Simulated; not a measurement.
# Sb2Cd2Br2S4Se, r2SCAN: a self-consistent calculation at fixed positions

Program: an electronic-structure code (development build), plane waves with its own PAW datasets. The cell is a crystal's, with a point defect. It was generated, and needn't be a real material.

## Input

Lengths are in Å, energies in eV and positions fractional. Keys for the starting density, mixing and convergence are left out.

```yaml
crystal:
  lattice:
    - [0.054361, 4.110688, 0.020762]
    - [6.61383, -1.965885, -0.05787]
    - [0.263035, -0.048427, -10.299471]
  atoms:
    - { symbol: Sb, position: [0.305713, 0.556068, 0.327697] }
    - { symbol: Sb, position: [0.746338, 0.37559, 0.691196] }
    - { symbol: Cd, position: [0.987406, 0.964223, 2.7e-05] }
    - { symbol: Cd, position: [0.01175, 0.998884, 0.493489] }
    - { symbol: Br, position: [0.408363, 0.743286, 0.916383] }
    - { symbol: Br, position: [0.624922, 0.309919, 0.102005] }
    - { symbol: S, position: [0.40955, 0.676134, 0.534788] }
    - { symbol: S, position: [0.669813, 0.277831, 0.441766] }
    - { symbol: S, position: [0.927618, 0.870132, 0.267119] }
    - { symbol: S, position: [0.113322, 0.197042, 0.730693] }
    - { symbol: Se, position: [0.506772, 0.967136, 0.68165] }
kpoints:
  mp_grid: { grid: [5, 3, 2], shift: [0.5, 0.0, 0.0] }
magnetization:
  spin_polarized: false
scf:
  occupations: { method: cold, width: 0.0287 }
  lower_state_search: "off"
hamiltonian:
  pseudopotentials: { kind: paw }
  xc: r2scan
basis:
  ecutwfc: 500
```

## Result

- Free energy: -44222.0003 eV per cell, -4020.1818 eV per atom (its zero depends on the PAW datasets)
- Energy extrapolated to zero smearing: -44222.0001 eV per cell
- Valence electrons: 124
- k-points at the start of the run: 16
- Spin: not polarised

Electrons near each atom are the smooth valence density's integral over a sphere (radii in Å: Sb 1.40, Cd 1.40, Br 1.40, S 1.32, Se 1.40). The spheres may overlap, only waves up to 11 Å⁻¹ are summed, and the values aren't ionic charges.

| Atom | Electrons |
|---|---|
| Sb 1 | 12.86 |
| Sb 2 | 13.17 |
| Cd 3 | 18.45 |
| Cd 4 | 18.64 |
| Br 5 | 6.10 |
| Br 6 | 6.00 |
| S 7 | 5.42 |
| S 8 | 5.21 |
| S 9 | 5.18 |
| S 10 | 5.58 |
| Se 11 | 15.08 |

Long-wave Fourier components of the smooth valence density, as its integral over the cell times exp(-iG·r), in electrons:

| h k l | d, Å | Re | Im |
|---|---|---|---|
| 0 0 1 | 10.297 | -19.2 | 12.3 |
| 0 1 0 | 6.636 | 28.0 | 1.23 |
| 0 1 1 | 5.663 | 11.7 | 17.7 |
| 0 1 -1 | 5.496 | -5.95 | -8.30 |
| 0 0 2 | 5.149 | 12.2 | -6.87 |
| 0 1 2 | 4.134 | 16.2 | -1.90 |
| 0 1 -2 | 4.005 | 38.8 | 16.7 |
| 1 0 0 | 3.956 | 9.26 | 2.54 |
| 1 -1 0 | 3.896 | 10.9 | 4.03 |
| 1 0 -1 | 3.693 | 15.9 | 11.6 |
| 1 0 1 | 3.693 | -5.02 | -6.99 |
| 1 -1 -1 | 3.667 | 1.73 | 11.5 |
| 1 -1 1 | 3.621 | 11.2 | -22.7 |
| 0 0 3 | 3.432 | 26.6 | -8.96 |

This state isn't known to be the ground state.
